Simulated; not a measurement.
# Bi6Mg6Ba3, PBE: a self-consistent calculation at fixed positions

Program: an electronic-structure code (development build), plane waves with its own PAW datasets. The cell is a slab in vacuum. It was generated, and needn't be a real material.

## Input

Lengths are in Å, energies in eV and positions fractional. Keys for the starting density, mixing and convergence are left out.

```yaml
crystal:
  lattice:
    - [8.131764, 0.0, 0.0]
    - [0.203883, -4.92539, 0.0]
    - [0.0, 0.0, 28.03260315]
  atoms:
    - { symbol: Bi, position: [0.243426, 0.778826, 0.40481053] }
    - { symbol: Bi, position: [0.2375, 0.310092, 0.54867484] }
    - { symbol: Bi, position: [0.207555, 0.861436, 0.69367711] }
    - { symbol: Bi, position: [0.732445, 0.758788, 0.30321836] }
    - { symbol: Bi, position: [0.723198, 0.300246, 0.45054595] }
    - { symbol: Bi, position: [0.694681, 0.839345, 0.59443571] }
    - { symbol: Mg, position: [0.608196, 0.779438, 0.39950568] }
    - { symbol: Mg, position: [0.588322, 0.316335, 0.54718044] }
    - { symbol: Mg, position: [0.587627, 0.852953, 0.69678164] }
    - { symbol: Mg, position: [0.359019, 0.735007, 0.30667623] }
    - { symbol: Mg, position: [0.359759, 0.285288, 0.45326626] }
    - { symbol: Mg, position: [0.329537, 0.833466, 0.59596175] }
    - { symbol: Ba, position: [0.992963, 0.246261, 0.35512579] }
    - { symbol: Ba, position: [0.971515, 0.813175, 0.50093892] }
    - { symbol: Ba, position: [0.958818, 0.335834, 0.64537028] }
kpoints:
  mp_grid: { grid: [3, 4, 1], shift: [0.0, 0.5, 0.0] }
magnetization:
  spin_polarized: false
scf:
  occupations: { method: methfessel_paxton, width: 0.1303 }
  lower_state_search: "off"
hamiltonian:
  pseudopotentials: { kind: paw }
  xc: pbe
efield:
  axis: 3
  dipole_correction: true
basis:
  ecutwfc: 420
```

## Result

- Free energy: -103774.8090 eV per cell, -6918.3206 eV per atom (its zero depends on the PAW datasets)
- Energy extrapolated to zero smearing: -103774.8038 eV per cell
- Valence electrons: 180
- k-points at the start of the run: 6
- Spin: not polarised

Electrons near each atom are the smooth valence density's integral over a sphere (radii in Å: Bi 1.40, Mg 1.40, Ba 1.40). The spheres may overlap, only waves up to 11 Å⁻¹ are summed, and the values aren't ionic charges.

| Atom | Electrons |
|---|---|
| Bi 1 | 13.04 |
| Bi 2 | 13.07 |
| Bi 3 | 12.87 |
| Bi 4 | 12.86 |
| Bi 5 | 13.03 |
| Bi 6 | 13.03 |
| Mg 7 | 8.87 |
| Mg 8 | 8.91 |
| Mg 9 | 8.69 |
| Mg 10 | 8.72 |
| Mg 11 | 8.88 |
| Mg 12 | 8.90 |
| Ba 13 | 7.37 |
| Ba 14 | 7.38 |
| Ba 15 | 7.37 |

Long-wave Fourier components of the smooth valence density, as the integral over the cell of the density times exp(-iG·r), in electrons:

| h k l | d, Å | Re | Im |
|---|---|---|---|
| 0 0 1 | 28.033 | -127 | -0.28 |
| 0 0 2 | 14.016 | 24.4 | 0.09 |
| 0 0 3 | 9.344 | 29.9 | 0.44 |
| 1 0 0 | 8.125 | -18.0 | -3.49 |
| 1 0 1 | 7.804 | 23.8 | 5.00 |
| 1 0 -1 | 7.804 | 2.39 | 0.99 |
| 1 0 2 | 7.029 | -9.71 | -2.31 |
| 1 0 -2 | 7.029 | 0.54 | -0.81 |
| 0 0 4 | 7.008 | -15.3 | -0.98 |
| 1 0 3 | 6.131 | -6.43 | -2.67 |
| 1 0 -3 | 6.131 | 9.29 | 2.24 |
| 0 0 5 | 5.606 | -6.79 | 1.46 |
| 1 0 4 | 5.307 | 6.16 | 4.78 |
| 1 0 -4 | 5.307 | -8.60 | -2.29 |

This state isn't known to be the ground state.
